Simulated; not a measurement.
# Ni5Yb, a composed functional: a self-consistent calculation at fixed positions

Program: an electronic-structure code (development build), plane waves with its own PAW datasets. The cell is disordered. It was generated, and needn't be a real material.

## Input

Lengths are in Å, energies in eV and positions fractional. Keys for the starting density, mixing and convergence are left out.

```yaml
crystal:
  lattice:
    - [4.322541, -0.842993, 1.193013]
    - [-0.0997, 5.724823, -0.181032]
    - [0.494715, 0.597946, 3.798854]
  atoms:
    - { symbol: Ni, position: [0.464642, 0.576901, 0.88985] }
    - { symbol: Ni, position: [0.153912, 0.453179, 0.540751] }
    - { symbol: Ni, position: [0.816704, 0.748991, 0.239088] }
    - { symbol: Ni, position: [0.840353, 0.350075, 0.190648] }
    - { symbol: Ni, position: [0.991471, 0.97445, 0.623775] }
    - { symbol: Yb, position: [0.436855, 0.095968, 0.915149] }
kpoints:
  mp_grid: { grid: [5, 4, 5], shift: [0.5, 0.0, 0.5] }
magnetization:
  spin_polarized: false
scf:
  occupations: { method: cold, width: 0.0442 }
  lower_state_search: "off"
hamiltonian:
  pseudopotentials: { kind: paw }
  xc:
    exchange: { pbe: { weight: 1.0, kappa: 1.101, mu: 0.1588 } }
    correlation: { pbe: { weight: 1.0, beta: 0.073 } }
basis:
  ecutwfc: 420
```

## Result

- Free energy: -42786.2120 eV per cell, -7131.0353 eV per atom (its zero depends on the PAW datasets)
- Energy extrapolated to zero smearing: -42786.2175 eV per cell
- Valence electrons: 114
- k-points at the start of the run: 51
- Spin: not polarised

Electrons near each atom are the smooth valence density's integral over a sphere (radii in Å: Ni 1.38, Yb 1.40). The spheres may overlap, only waves up to 11 Å⁻¹ are summed, and the values aren't ionic charges.

| Atom | Electrons |
|---|---|
| Ni 1 | 17.59 |
| Ni 2 | 17.60 |
| Ni 3 | 17.62 |
| Ni 4 | 17.58 |
| Ni 5 | 17.64 |
| Yb 6 | 22.21 |

Long-wave Fourier components of the smooth valence density, as its integral over the cell times exp(-iG·r), in electrons:

| h k l | d, Å | Re | Im |
|---|---|---|---|
| 0 1 0 | 5.475 | -6.53 | -3.26 |
| 1 0 0 | 4.117 | 5.94 | 4.37 |
| 1 -1 0 | 3.825 | 10.4 | -0.31 |
| 0 0 1 | 3.552 | 8.49 | 4.24 |
| 1 0 1 | 3.418 | -7.37 | -10.2 |
| 0 1 1 | 3.317 | 6.43 | 9.27 |
| 1 1 0 | 2.932 | -7.58 | 3.98 |
| 1 -1 1 | 2.927 | -16.4 | -6.36 |
| 1 1 1 | 2.873 | -11.6 | 0.40 |
| 0 2 0 | 2.737 | 19.0 | -1.64 |
| 0 1 -1 | 2.728 | -1.07 | -15.8 |
| 1 -2 0 | 2.631 | 10.9 | -64.0 |
| 0 2 1 | 2.431 | 8.87 | 8.92 |
| 1 -1 -1 | 2.367 | -1.51 | -24.3 |

This state isn't known to be the ground state.
